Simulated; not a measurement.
# BPd3Nd, r2SCAN +U: a self-consistent calculation at fixed positions

Program: an electronic-structure code (development build), plane waves with its own PAW datasets. The cell is strained, with displaced atoms. It was generated, and needn't be a real material.

## Input

Lengths are in Å, energies in eV and positions fractional. Keys for the starting density, mixing and convergence are left out.

```yaml
crystal:
  lattice:
    - [4.093623, -0.024402, 0.037596]
    - [-0.024402, 4.054865, -0.001194]
    - [0.037596, -0.001194, 4.162759]
  atoms:
    - { symbol: B, position: [0.514949, 0.50421, 0.550393] }
    - { symbol: Pd, position: [0.97607, 0.500029, 0.525214] }
    - { symbol: Pd, position: [0.512853, 0.009051, 0.52753] }
    - { symbol: Pd, position: [0.461947, 0.490426, 0.995749] }
    - { symbol: Nd, position: [0.9999, 0.042559, 0.011826] }
kpoints:
  mp_grid: { grid: [5, 5, 4], shift: [0.5, 0.0, 0.5] }
magnetization:
  spin_polarized: false
scf:
  occupations: { method: gaussian, width: 0.0406 }
hamiltonian:
  pseudopotentials: { kind: paw }
  xc: r2scan
  hubbard:
    projectors: atomic
    sites:
      - { species: Nd, l: f, u_eff: 4.41 }
      - { species: Pd, l: d, u_eff: 2.95 }
basis:
  ecutwfc: 500
```

## Result

- Free energy: -28453.6574 eV per cell, -5690.7315 eV per atom (its zero depends on the PAW datasets)
- Energy extrapolated to zero smearing: -28453.6553 eV per cell
- Valence electrons: 71
- k-points at the start of the run: 50
- Spin: not polarised

Electrons near each atom are the smooth valence density's integral over a sphere (radii in Å: B 1.15, Pd 1.40, Nd 1.40). The spheres may overlap, only waves up to 11 Å⁻¹ are summed, and the values aren't ionic charges.

| Atom | Electrons |
|---|---|
| B 1 | 3.78 |
| Pd 2 | 17.93 |
| Pd 3 | 17.90 |
| Pd 4 | 17.94 |
| Nd 5 | 11.83 |

Eigenvalues of the Hubbard occupation matrices (for one spin):

- Pd 2 4d: 0.96 0.96 0.97 0.98 0.98
- Pd 3 4d: 0.96 0.96 0.97 0.98 0.98
- Pd 4 4d: 0.95 0.97 0.97 0.98 0.98
- Nd 5 4f: 0.01 0.01 0.01 0.01 0.01 0.76 0.97

Long-wave Fourier components of the smooth valence density, as its integral over the cell times exp(-iG·r), in electrons:

| h k l | d, Å | Re | Im |
|---|---|---|---|
| 0 0 1 | 4.162 | -6.67 | 5.05 |
| 1 0 0 | 4.093 | -6.78 | 0.11 |
| 0 1 0 | 4.055 | -7.37 | -3.98 |
| 1 0 1 | 2.945 | -3.88 | -6.90 |
| 0 1 -1 | 2.905 | -4.03 | -0.73 |
| 0 1 1 | 2.904 | -4.04 | -2.79 |
| 1 -1 0 | 2.898 | -4.01 | 2.18 |
| 1 0 -1 | 2.892 | -3.12 | -4.06 |
| 1 1 0 | 2.863 | -4.26 | 1.37 |
| 1 -1 1 | 2.393 | 31.7 | 1.31 |
| 1 1 1 | 2.373 | 30.6 | -1.07 |
| 1 -1 -1 | 2.364 | 30.7 | 6.95 |
| 1 1 -1 | 2.345 | 30.4 | 4.56 |
| 0 0 2 | 2.081 | 26.6 | -5.54 |

This state isn't known to be the ground state.
